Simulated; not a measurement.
# Cu4As4Mg4Ir, r2SCAN: a self-consistent calculation at fixed positions

Program: an electronic-structure code (development build), plane waves with its own PAW datasets. The cell is a crystal's, with a point defect. It was generated, and needn't be a real material.

## Input

Lengths are in Å, energies in eV and positions fractional. Keys for the starting density, mixing and convergence are left out.

```yaml
crystal:
  lattice:
    - [4.019432, 0.022721, -6.440387]
    - [0.012578, 4.111324, -0.00644]
    - [4.089147, 0.002436, 6.484654]
  atoms:
    - { symbol: Cu, position: [0.998796, 0.993625, 0.998927] }
    - { symbol: Cu, position: [0.498075, 0.015059, 0.504699] }
    - { symbol: Cu, position: [0.246344, 0.512764, 0.247941] }
    - { symbol: Cu, position: [0.752184, 0.503607, 0.745647] }
    - { symbol: As, position: [0.423222, 0.005662, 0.081218] }
    - { symbol: As, position: [0.920706, 0.00355, 0.592393] }
    - { symbol: As, position: [0.326612, 0.500495, 0.659221] }
    - { symbol: As, position: [0.833693, 0.502815, 0.170854] }
    - { symbol: Mg, position: [0.118799, 0.999938, 0.368932] }
    - { symbol: Mg, position: [0.624343, 0.01521, 0.880688] }
    - { symbol: Mg, position: [0.133506, 0.489216, 0.879907] }
    - { symbol: Mg, position: [0.623709, 0.490189, 0.378224] }
    - { symbol: Ir, position: [0.521134, 0.546415, 0.020443] }
kpoints:
  mp_grid: { grid: [3, 5, 3], shift: [0.5, 0.0, 0.5] }
magnetization:
  spin_polarized: false
scf:
  occupations: { method: fermi_dirac }
  lower_state_search: "off"
hamiltonian:
  pseudopotentials: { kind: paw }
  xc: r2scan
basis:
  ecutwfc: 500
```

## Result

- Free energy: -65636.3270 eV per cell, -5048.9482 eV per atom (its zero depends on the PAW datasets)
- Energy extrapolated to zero smearing: -65636.2696 eV per cell
- Valence electrons: 193
- k-points at the start of the run: 23
- Spin: not polarised

Electrons near each atom are the smooth valence density's integral over a sphere (radii in Å: Cu 1.40, As 1.40, Mg 1.40, Ir 1.40). The spheres may overlap, only waves up to 11 Å⁻¹ are summed, and the values aren't ionic charges.

| Atom | Electrons |
|---|---|
| Cu 1 | 18.42 |
| Cu 2 | 18.39 |
| Cu 3 | 18.41 |
| Cu 4 | 18.36 |
| As 5 | 14.63 |
| As 6 | 13.90 |
| As 7 | 14.03 |
| As 8 | 14.45 |
| Mg 9 | 9.07 |
| Mg 10 | 9.36 |
| Mg 11 | 9.17 |
| Mg 12 | 9.25 |
| Ir 13 | 16.92 |

Long-wave Fourier components of the smooth valence density, as its integral over the cell times exp(-iG·r), in electrons:

| h k l | d, Å | Re | Im |
|---|---|---|---|
| 0 0 1 | 6.902 | 15.0 | -1.54 |
| 1 0 0 | 6.835 | -14.2 | 1.67 |
| 1 0 -1 | 6.462 | 28.2 | 0.29 |
| 0 1 0 | 4.111 | -12.2 | 2.22 |
| 1 0 1 | 4.054 | -12.2 | 3.32 |
| 1 0 -2 | 3.822 | -15.7 | -2.98 |
| 2 0 -1 | 3.787 | 14.0 | -1.73 |
| 0 1 1 | 3.538 | -7.25 | 7.51 |
| 1 1 0 | 3.534 | 11.1 | -1.15 |
| 0 1 -1 | 3.527 | -11.2 | 2.09 |
| 1 -1 0 | 3.512 | 9.74 | -0.22 |
| 1 1 -1 | 3.474 | 9.53 | -8.97 |
| 1 -1 -1 | 3.464 | 11.5 | -4.28 |
| 0 0 2 | 3.451 | 11.3 | -13.4 |

This state isn't known to be the ground state.
